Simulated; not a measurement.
# GdO3, PBE: a self-consistent calculation at fixed positions

Program: an electronic-structure code (development build), plane waves with its own PAW datasets. The system is an isolated atom, molecule or cluster in a periodic box.

## Input

Lengths are in Å, energies in eV and positions fractional. Keys for the starting density, mixing and convergence are left out.

```yaml
crystal:
  lattice:
    - [15.134817, 0.0, 0.0]
    - [0.0, 15.134817, 0.0]
    - [0.0, 0.0, 15.134817]
  atoms:
    - { symbol: Gd, position: [0.5, 0.5, 0.5], spin: 7 }
    - { symbol: O, position: [0.65649046, 0.5, 0.5] }
    - { symbol: O, position: [0.42175477, 0.635524714, 0.5] }
    - { symbol: O, position: [0.42175477, 0.364475286, 0.5] }
kpoints:
  mp_grid: { grid: [1, 1, 1], shift: [0.0, 0.0, 0.0] }
magnetization:
  spin_polarized: true
scf:
  occupations: { method: methfessel_paxton, width: 0.023 }
hamiltonian:
  pseudopotentials: { kind: paw }
  xc: pbe
basis:
  ecutwfc: 420
```

## Result

- Free energy: -11026.8488 eV per cell, -2756.7122 eV per atom (its zero depends on the PAW datasets)
- Energy extrapolated to zero smearing: -11026.8488 eV per cell
- Valence electrons: 36
- k-points at the start of the run: 1
- Spin: collinear
- Total spin moment of the cell: about 4.0 μB

Electrons near each atom are the smooth valence density's integral over a sphere (radii in Å: Gd 1.40, O 0.95). The spheres may overlap, only waves up to 11 Å⁻¹ are summed, and the values aren't ionic charges. The spin moments are the program's own, from other spheres that don't overlap.

| Atom | Electrons | Spin moment, μB |
|---|---|---|
| Gd 1 | 15.60 | 6.84 |
| O 2 | 5.28 | -0.92 |
| O 3 | 5.28 | -0.92 |
| O 4 | 5.28 | -0.92 |

Long-wave Fourier components of the smooth valence density, as its integral over the cell times exp(-iG·r), in electrons:

| h k l | d, Å | Re | Im |
|---|---|---|---|
| 0 0 1 | 15.135 | -35.3 | 0.00 |
| 0 1 0 | 15.135 | -31.0 | 0.00 |
| 1 0 0 | 15.135 | -31.0 | -0.72 |
| 0 1 1 | 10.702 | 30.4 | 0.00 |
| 0 1 -1 | 10.702 | 30.4 | 0.00 |
| 1 0 1 | 10.702 | 30.4 | 0.70 |
| 1 0 -1 | 10.702 | 30.4 | 0.70 |
| 1 1 0 | 10.702 | 26.7 | -1.33 |
| 1 -1 0 | 10.702 | 26.7 | -1.33 |
| 1 1 1 | 8.738 | -26.2 | 1.31 |
| 1 1 -1 | 8.738 | -26.2 | 1.31 |
| 1 -1 1 | 8.738 | -26.2 | 1.31 |
| 1 -1 -1 | 8.738 | -26.2 | 1.31 |
| 0 0 2 | 7.567 | 33.5 | 0.00 |

This state isn't known to be the ground state.
